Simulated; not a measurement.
# F2SiMn3Ba3, PBE: a self-consistent calculation at fixed positions

Program: an electronic-structure code (development build), plane waves with its own PAW datasets. The cell is a known structure type with other elements put in, then strained and with its atoms displaced. It was generated, and needn't be a real material.

## Input

Lengths are in Å, energies in eV and positions fractional. Keys for the starting density, mixing and convergence are left out.

```yaml
crystal:
  lattice:
    - [3.563274, 6.062453, 0.044712]
    - [-3.569179, 6.065862, 0.069173]
    - [-0.014932, 0.040138, 4.374295]
  atoms:
    - { symbol: F, position: [0.357873, 0.318579, 0.006352] }
    - { symbol: F, position: [0.690514, 0.656309, 0.975143] }
    - { symbol: Si, position: [0.973994, 0.040926, 0.455053] }
    - { symbol: Mn, position: [0.263665, 0.746355, 0.016665] }
    - { symbol: Mn, position: [0.762726, 0.005455, 0.025634] }
    - { symbol: Mn, position: [0.00702, 0.232692, 0.031719] }
    - { symbol: Ba, position: [0.585688, 0.441398, 0.527828] }
    - { symbol: Ba, position: [0.42759, 0.020543, 0.582074] }
    - { symbol: Ba, position: [0.973435, 0.57953, 0.517981] }
kpoints:
  mp_grid: { grid: [3, 3, 4], shift: [0.5, 0.0, 0.0] }
magnetization:
  spin_polarized: false
scf:
  occupations: { method: fermi_dirac, width: 0.0289 }
  lower_state_search: "off"
hamiltonian:
  pseudopotentials: { kind: paw }
  xc: pbe
basis:
  ecutwfc: 420
```

## Result

- Free energy: -31791.4953 eV per cell, -3532.3884 eV per atom (its zero depends on the PAW datasets)
- Energy extrapolated to zero smearing: -31791.4544 eV per cell
- Valence electrons: 93
- k-points at the start of the run: 19
- Spin: not polarised

Electrons near each atom are the smooth valence density's integral over a sphere (radii in Å: F 0.96, Si 1.40, Mn 1.40, Ba 1.40). The spheres may overlap, only waves up to 11 Å⁻¹ are summed, and the values aren't ionic charges.

| Atom | Electrons |
|---|---|
| F 1 | 6.62 |
| F 2 | 6.64 |
| Si 3 | 3.29 |
| Mn 4 | 14.06 |
| Mn 5 | 14.18 |
| Mn 6 | 14.29 |
| Ba 7 | 7.52 |
| Ba 8 | 7.49 |
| Ba 9 | 7.47 |

Long-wave Fourier components of the smooth valence density, as its integral over the cell times exp(-iG·r), in electrons:

| h k l | d, Å | Re | Im |
|---|---|---|---|
| 0 1 0 | 6.150 | 5.35 | -1.75 |
| 1 0 0 | 6.146 | 4.38 | 2.70 |
| 1 1 0 | 6.063 | 5.74 | -1.94 |
| 0 0 1 | 4.374 | 30.7 | -1.24 |
| 0 1 1 | 3.590 | 7.39 | -2.22 |
| 1 1 1 | 3.579 | 10.6 | -3.76 |
| 1 0 1 | 3.569 | 6.82 | -6.54 |
| 1 -1 0 | 3.566 | -0.93 | 13.1 |
| 1 0 -1 | 3.558 | 6.63 | 3.81 |
| 0 1 -1 | 3.539 | 11.1 | 1.61 |
| 1 2 0 | 3.518 | -1.78 | 15.1 |
| 1 1 -1 | 3.516 | 8.33 | 4.72 |
| 2 1 0 | 3.515 | -4.37 | -16.1 |
| 0 2 0 | 3.075 | -7.14 | -6.55 |

This state isn't known to be the ground state.
